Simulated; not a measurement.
# Fe2Ge2Pr, PBE: a self-consistent calculation at fixed positions

Program: an electronic-structure code (development build), plane waves with its own PAW datasets. The cell is strained, with displaced atoms. It was generated, and needn't be a real material.

## Input

Lengths are in Å, energies in eV and positions fractional. Keys for the starting density, mixing and convergence are left out.

```yaml
crystal:
  lattice:
    - [-0.042278, 4.001196, -0.024344]
    - [4.045861, -0.042278, 0.0065]
    - [1.993424, 2.010794, -5.341628]
  atoms:
    - { symbol: Fe, position: [0.749421, 0.243365, 0.521377] }
    - { symbol: Fe, position: [0.241961, 0.77228, 0.499634] }
    - { symbol: Ge, position: [0.408492, 0.377567, 0.222523] }
    - { symbol: Ge, position: [0.634007, 0.633137, 0.710824] }
    - { symbol: Pr, position: [0.989877, 0.012811, 0.986963] }
kpoints:
  mp_grid: { grid: [5, 5, 4], shift: [0.0, 0.0, 0.0] }
magnetization:
  spin_polarized: false
scf:
  occupations: { method: fermi_dirac }
  lower_state_search: "off"
hamiltonian:
  pseudopotentials: { kind: paw }
  xc: pbe
basis:
  ecutwfc: 420
```

## Result

- Free energy: -24486.6544 eV per cell, -4897.3309 eV per atom (its zero depends on the PAW datasets)
- Energy extrapolated to zero smearing: -24486.3938 eV per cell
- Valence electrons: 73
- k-points at the start of the run: 51
- Spin: not polarised

Electrons near each atom are the smooth valence density's integral over a sphere (radii in Å: Fe 1.40, Ge 1.40, Pr 1.40). The spheres may overlap, only waves up to 11 Å⁻¹ are summed, and the values aren't ionic charges.

| Atom | Electrons |
|---|---|
| Fe 1 | 15.91 |
| Fe 2 | 15.86 |
| Ge 3 | 13.16 |
| Ge 4 | 13.54 |
| Pr 5 | 10.43 |

Long-wave Fourier components of the smooth valence density, as the integral over the cell of the density times exp(-iG·r), in electrons:

| h k l | d, Å | Re | Im |
|---|---|---|---|
| 0 0 1 | 5.332 | -19.7 | 2.50 |
| 0 1 0 | 3.786 | -5.38 | -0.21 |
| 0 1 1 | 3.779 | -8.02 | -2.57 |
| 1 0 1 | 3.760 | -8.55 | 0.16 |
| 1 0 0 | 3.731 | -8.41 | 2.69 |
| 1 -1 0 | 2.875 | 1.69 | -2.84 |
| 1 1 1 | 2.815 | 1.57 | 3.07 |
| 0 1 -1 | 2.674 | 14.2 | -4.05 |
| 1 0 2 | 2.673 | 21.8 | 4.80 |
| 0 1 2 | 2.666 | 16.1 | 5.63 |
| 0 0 2 | 2.666 | 8.85 | -9.43 |
| 1 0 -1 | 2.642 | 16.9 | -4.08 |
| 1 -1 1 | 2.542 | 22.0 | 0.90 |
| 1 -1 -1 | 2.519 | 25.2 | 2.87 |

This state isn't known to be the ground state. Spin polarisation was switched off, and a magnetic state may lie much lower.
